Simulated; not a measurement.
# O10V4Li2, a composed functional: a self-consistent calculation at fixed positions

Program: an electronic-structure code (development build), plane waves with its own PAW datasets. The cell is strained, with displaced atoms. It was generated, and needn't be a real material.

## Input

Lengths are in Å, energies in eV and positions fractional. Keys for the starting density, mixing and convergence are left out.

```yaml
crystal:
  lattice:
    - [-11.46113911, 0.15036738, -0.19344631]
    - [0.09723117, -4.90565458, 1.7869966]
    - [-0.03525498, 4.90772406, 1.79268794]
  atoms:
    - { symbol: O, position: [0.87545644, 0.95345647, 0.03549009] }
    - { symbol: O, position: [0.12845964, 0.03198002, 0.9389967] }
    - { symbol: O, position: [0.37034346, 0.04489751, 0.95052234] }
    - { symbol: O, position: [0.62506419, 0.96757029, 0.06727042] }
    - { symbol: V, position: [0.60230144, 0.7676468, 0.20037494], spin: 2.0 }
    - { symbol: V, position: [0.40263831, 0.2034413, 0.78858874], spin: 2.0 }
    - { symbol: V, position: [0.09408263, 0.19873134, 0.79553245], spin: 2.0 }
    - { symbol: V, position: [0.90441627, 0.78243772, 0.1963214], spin: 2.0 }
    - { symbol: O, position: [0.92628059, 0.26042594, 0.78287592] }
    - { symbol: O, position: [0.07160709, 0.74679574, 0.22380145] }
    - { symbol: O, position: [0.43444271, 0.77014689, 0.24612579] }
    - { symbol: O, position: [0.57324116, 0.24027271, 0.76990654] }
    - { symbol: Li, position: [0.24814594, 0.89157405, 0.1093376] }
    - { symbol: Li, position: [0.75116104, 0.11477141, 0.9046798] }
    - { symbol: O, position: [0.75204453, 0.71251934, 0.27514159] }
    - { symbol: O, position: [0.24870559, 0.29586889, 0.7126597] }
kpoints:
  mp_grid: { grid: [2, 5, 5], shift: [0.0, 0.5, 0.5] }
magnetization:
  spin_polarized: true
scf:
  occupations: { method: fermi_dirac }
hamiltonian:
  pseudopotentials: { kind: paw }
  xc: { exchange: { pbe: 0.33, rpw86: 0.67 }, correlation: vwn5 }
basis:
  ecutwfc: 420
```

## Result

- Free energy: -18030.1434 eV per cell, -1126.8840 eV per atom (its zero depends on the PAW datasets)
- Energy extrapolated to zero smearing: -18030.0748 eV per cell
- Valence electrons: 118
- k-points at the start of the run: 26
- Spin: collinear
- Total spin moment of the cell: about 1.8 μB

Electrons near each atom are the smooth valence density's integral over a sphere (radii in Å: O 0.95, V 1.40, Li 1.40). The spheres may overlap, only waves up to 11 Å⁻¹ are summed, and the values aren't ionic charges. The spin moments are the program's own, from other spheres that don't overlap.

| Atom | Electrons | Spin moment, μB |
|---|---|---|
| O 1 | 5.66 | -0.03 |
| O 2 | 5.76 | -0.03 |
| O 3 | 5.73 | -0.03 |
| O 4 | 5.68 | -0.02 |
| V 5 | 14.10 | 0.24 |
| V 6 | 13.92 | 0.37 |
| V 7 | 14.03 | 0.36 |
| V 8 | 13.95 | 0.32 |
| O 9 | 5.84 | 0.01 |
| O 10 | 5.82 | 0.01 |
| O 11 | 5.82 | 0.00 |
| O 12 | 5.84 | 0.00 |
| Li 13 | 3.17 | 0.00 |
| Li 14 | 3.07 | 0.00 |
| O 15 | 5.77 | -0.02 |
| O 16 | 5.70 | -0.01 |

Long-wave Fourier components of the smooth valence density, as its integral over the cell times exp(-iG·r), in electrons:

| h k l | d, Å | Re | Im |
|---|---|---|---|
| 1 0 0 | 11.453 | 0.57 | 0.50 |
| 2 0 0 | 5.726 | 12.3 | -0.35 |
| 0 1 -1 | 4.905 | -48.2 | -1.24 |
| 1 -1 1 | 4.553 | 10.3 | -1.59 |
| 1 1 -1 | 4.466 | -8.85 | -1.10 |
| 3 0 0 | 3.818 | 0.74 | 0.53 |
| 2 -1 1 | 3.776 | -14.9 | 1.88 |
| 2 1 -1 | 3.677 | -16.2 | -0.49 |
| 0 0 1 | 3.364 | 32.1 | 0.26 |
| 0 1 0 | 3.360 | 27.7 | 0.62 |
| 1 -1 0 | 3.260 | 20.8 | -2.19 |
| 1 0 -1 | 3.248 | -20.6 | 0.55 |
| 1 0 1 | 3.207 | 23.7 | 2.07 |
| 1 1 0 | 3.188 | -21.0 | -0.96 |

This state isn't known to be the ground state.
